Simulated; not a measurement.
# Cu2Au2S4Cs2, PBE +U: a self-consistent calculation at fixed positions

Program: an electronic-structure code (development build), plane waves with its own PAW datasets. The cell is a known structure type with other elements put in, at an estimated volume. It was generated, and needn't be a real material.

## Input

Lengths are in Å, energies in eV and positions fractional. Keys for the starting density, mixing and convergence are left out.

```yaml
crystal:
  lattice:
    - [6.46812289, 0.0, 0.0]
    - [3.23406195, -6.90455156, 0.0]
    - [0.0, 0.0, -5.93128239]
  atoms:
    - { symbol: Cu, position: [0.75, 0.0, 0.5] }
    - { symbol: Cu, position: [0.25, 0.0, 0.5] }
    - { symbol: Au, position: [0.5, 0.0, 0.0] }
    - { symbol: Au, position: [0.0, 0.0, 0.0] }
    - { symbol: S, position: [0.6087, 0.7826, 0.7119] }
    - { symbol: S, position: [0.8913, 0.2174, 0.7119] }
    - { symbol: S, position: [0.3913, 0.2174, 0.2881] }
    - { symbol: S, position: [0.1087, 0.7826, 0.2881] }
    - { symbol: Cs, position: [0.25, 0.5, 0.7719] }
    - { symbol: Cs, position: [0.75, 0.5, 0.2281] }
kpoints:
  mp_grid: { grid: [3, 3, 3], shift: [0.0, 0.5, 0.5] }
magnetization:
  spin_polarized: true
  magnetic_field: 82.21
scf:
  occupations: { method: fermi_dirac }
hamiltonian:
  pseudopotentials: { kind: paw }
  xc: pbe
  hubbard:
    projectors: all-electron-ortho-atomic
    sites: [{ species: Cu, l: d, u_eff: 1.51 }]
basis:
  ecutwfc: 420
```

## Result

- Free energy: -54502.8617 eV per cell, -5450.2862 eV per atom (its zero depends on the PAW datasets)
- Energy extrapolated to zero smearing: -54502.7293 eV per cell
- Valence electrons: 118
- k-points at the start of the run: 8
- Spin: collinear
- Total spin moment of the cell: about 0.1 μB

Electrons near each atom are the smooth valence density's integral over a sphere (radii in Å: Cu 1.40, Au 1.40, S 1.32, Cs 1.40). The spheres may overlap, only waves up to 11 Å⁻¹ are summed, and the values aren't ionic charges. The spin moments are the program's own, from other spheres that don't overlap.

| Atom | Electrons | Spin moment, μB |
|---|---|---|
| Cu 1 | 18.22 | 0.02 |
| Cu 2 | 18.22 | 0.02 |
| Au 3 | 17.94 | 0.01 |
| Au 4 | 17.94 | 0.01 |
| S 5 | 5.35 | 0.01 |
| S 6 | 5.35 | 0.01 |
| S 7 | 5.35 | 0.01 |
| S 8 | 5.35 | 0.01 |
| Cs 9 | 6.68 | 0.00 |
| Cs 10 | 6.68 | 0.00 |

Long-wave Fourier components of the smooth valence density, as its integral over the cell times exp(-iG·r), in electrons:

| h k l | d, Å | Re | Im |
|---|---|---|---|
| 0 1 0 | 6.905 | 60.3 | 0.00 |
| 0 0 1 | 5.931 | -4.78 | 0.00 |
| 0 1 1 | 4.499 | -5.27 | 0.00 |
| 0 1 -1 | 4.499 | -5.27 | 0.00 |
| 1 0 1 | 4.168 | -0.06 | 0.00 |
| 1 0 -1 | 4.168 | 0.06 | 0.00 |
| 1 1 1 | 4.168 | 0.06 | 0.00 |
| 1 1 -1 | 4.168 | -0.06 | 0.00 |
| 0 2 0 | 3.452 | 52.5 | 0.00 |
| 2 1 0 | 3.234 | 13.4 | 0.00 |
| 1 2 1 | 3.170 | 16.3 | 0.00 |
| 1 2 -1 | 3.170 | -16.3 | 0.00 |
| 1 -1 1 | 3.170 | -16.3 | 0.00 |
| 1 -1 -1 | 3.170 | 16.3 | 0.00 |

This state isn't known to be the ground state.
